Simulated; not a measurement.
# SnCl2, PBE: a self-consistent calculation at fixed positions

Program: an electronic-structure code (development build), plane waves with its own PAW datasets. The cell is a known structure type with other elements put in, then strained and with its atoms displaced. It was generated, and needn't be a real material.

## Input

Lengths are in Å, energies in eV and positions fractional. Keys for the starting density, mixing and convergence are left out.

```yaml
crystal:
  lattice:
    - [3.855998, 0.031832, -0.055103]
    - [-1.900432, 3.276735, 0.091316]
    - [-0.105433, -2.078775, 6.063157]
  atoms:
    - { symbol: Sn, position: [0.165203, 0.126945, 0.021348] }
    - { symbol: Cl, position: [0.230859, 0.535876, 0.740937] }
    - { symbol: Cl, position: [0.833786, 0.581061, 0.244131] }
kpoints:
  mp_grid: { grid: [6, 6, 3], shift: [0.0, 0.0, 0.5] }
magnetization:
  spin_polarized: false
scf:
  occupations: { method: gaussian, width: 0.0142 }
  lower_state_search: "off"
hamiltonian:
  pseudopotentials: { kind: paw }
  xc: pbe
basis:
  ecutwfc: 420
```

## Result

- Free energy: -8185.0699 eV per cell, -2728.3566 eV per atom (its zero depends on the PAW datasets)
- Energy extrapolated to zero smearing: -8185.0699 eV per cell
- Valence electrons: 28
- k-points at the start of the run: 56
- Spin: not polarised

Electrons near each atom are the smooth valence density's integral over a sphere (radii in Å: Sn 1.40, Cl 1.28). The spheres may overlap, only waves up to 11 Å⁻¹ are summed, and the values aren't ionic charges.

| Atom | Electrons |
|---|---|
| Sn 1 | 12.24 |
| Cl 2 | 6.23 |
| Cl 3 | 6.32 |

Long-wave Fourier components of the smooth valence density, as the integral over the cell of the density times exp(-iG·r), in electrons:

| h k l | d, Å | Re | Im |
|---|---|---|---|
| 0 0 1 | 6.100 | 11.6 | -1.51 |
| 1 0 0 | 3.293 | 6.95 | -7.94 |
| 1 -1 0 | 3.274 | 7.05 | -2.25 |
| 0 1 -1 | 3.217 | 5.85 | -4.84 |
| 1 0 -1 | 3.153 | -1.62 | -4.86 |
| 0 1 0 | 3.135 | -1.01 | -3.37 |
| 1 -1 1 | 3.062 | 0.76 | -4.50 |
| 0 0 2 | 3.050 | 0.82 | -2.88 |
| 1 -1 -1 | 2.735 | 13.5 | -0.04 |
| 1 0 1 | 2.697 | 8.56 | -7.70 |
| 0 1 -2 | 2.624 | 11.3 | -6.12 |
| 0 1 1 | 2.496 | 4.73 | -5.70 |
| 1 0 -2 | 2.479 | 3.40 | -4.28 |
| 1 -1 2 | 2.399 | 6.54 | -2.98 |

This state isn't known to be the ground state.
